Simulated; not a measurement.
# CrK3O8, a composed functional: a self-consistent calculation at fixed positions

Program: an electronic-structure code (development build), plane waves with its own PAW datasets. The cell is strained, with displaced atoms. It was generated, and needn't be a real material.

## Input

Lengths are in Å, energies in eV and positions fractional. Keys for the starting density, mixing and convergence are left out.

```yaml
crystal:
  lattice:
    - [-3.36289, 3.088395, 3.850077]
    - [3.301183, -3.404026, 4.074511]
    - [3.440529, 3.481666, -4.129051]
  atoms:
    - { symbol: Cr, position: [0.006091, 0.007479, 0.002661] }
    - { symbol: K, position: [0.496167, 0.498832, 0.996458] }
    - { symbol: K, position: [0.745542, 0.248513, 0.495398] }
    - { symbol: K, position: [0.249407, 0.745117, 0.501336] }
    - { symbol: O, position: [0.316571, 0.31073, 0.258063] }
    - { symbol: O, position: [0.681644, 0.952517, 0.997801] }
    - { symbol: O, position: [0.051088, 0.050391, 0.734333] }
    - { symbol: O, position: [0.954481, 0.689428, 0.999235] }
    - { symbol: O, position: [0.213628, 0.22213, 0.409126] }
    - { symbol: O, position: [0.775827, 0.188504, 0.992157] }
    - { symbol: O, position: [0.797911, 0.807768, 0.582419] }
    - { symbol: O, position: [0.195897, 0.780886, 0.996429] }
kpoints:
  mp_grid: { grid: [4, 4, 4], shift: [0.5, 0.0, 0.0] }
magnetization:
  spin_polarized: false
scf:
  occupations: { method: fermi_dirac, width: 0.0599 }
  lower_state_search: "off"
hamiltonian:
  pseudopotentials: { kind: paw }
  xc: { exchange: b88, correlation: pbe }
basis:
  ecutwfc: 420
```

## Result

- Free energy: -12552.8036 eV per cell, -1046.0670 eV per atom (its zero depends on the PAW datasets)
- Energy extrapolated to zero smearing: -12552.7645 eV per cell
- Valence electrons: 89
- k-points at the start of the run: 32
- Spin: not polarised

Electrons near each atom are the smooth valence density's integral over a sphere (radii in Å: Cr 1.40, K 1.40, O 0.95). The spheres may overlap, only waves up to 11 Å⁻¹ are summed, and the values aren't ionic charges.

| Atom | Electrons |
|---|---|
| Cr 1 | 15.18 |
| K 2 | 7.85 |
| K 3 | 7.88 |
| K 4 | 7.87 |
| O 5 | 5.62 |
| O 6 | 5.63 |
| O 7 | 5.63 |
| O 8 | 5.65 |
| O 9 | 5.55 |
| O 10 | 5.62 |
| O 11 | 5.61 |
| O 12 | 5.65 |

Long-wave Fourier components of the smooth valence density, as its integral over the cell times exp(-iG·r), in electrons:

| h k l | d, Å | Re | Im |
|---|---|---|---|
| 0 1 -1 | 5.260 | 17.3 | -0.58 |
| 1 0 -1 | 5.165 | 16.4 | -0.74 |
| 0 1 0 | 5.092 | 16.8 | -0.65 |
| 1 0 0 | 4.853 | 15.8 | -0.67 |
| 0 0 1 | 4.752 | 15.9 | 0.07 |
| 1 -1 0 | 4.646 | 15.4 | 0.70 |
| 1 1 -1 | 3.952 | 11.1 | -0.72 |
| 1 -1 -1 | 3.370 | 9.09 | 0.16 |
| 1 -1 1 | 3.276 | 8.35 | -0.71 |
| 1 1 -2 | 3.148 | 21.4 | 9.29 |
| 0 2 -1 | 3.084 | 20.7 | -10.6 |
| 2 0 -1 | 2.941 | 19.9 | -8.96 |
| 1 1 0 | 2.939 | 19.9 | 9.12 |
| 1 0 -2 | 2.874 | 0.51 | 11.8 |

This state isn't known to be the ground state.
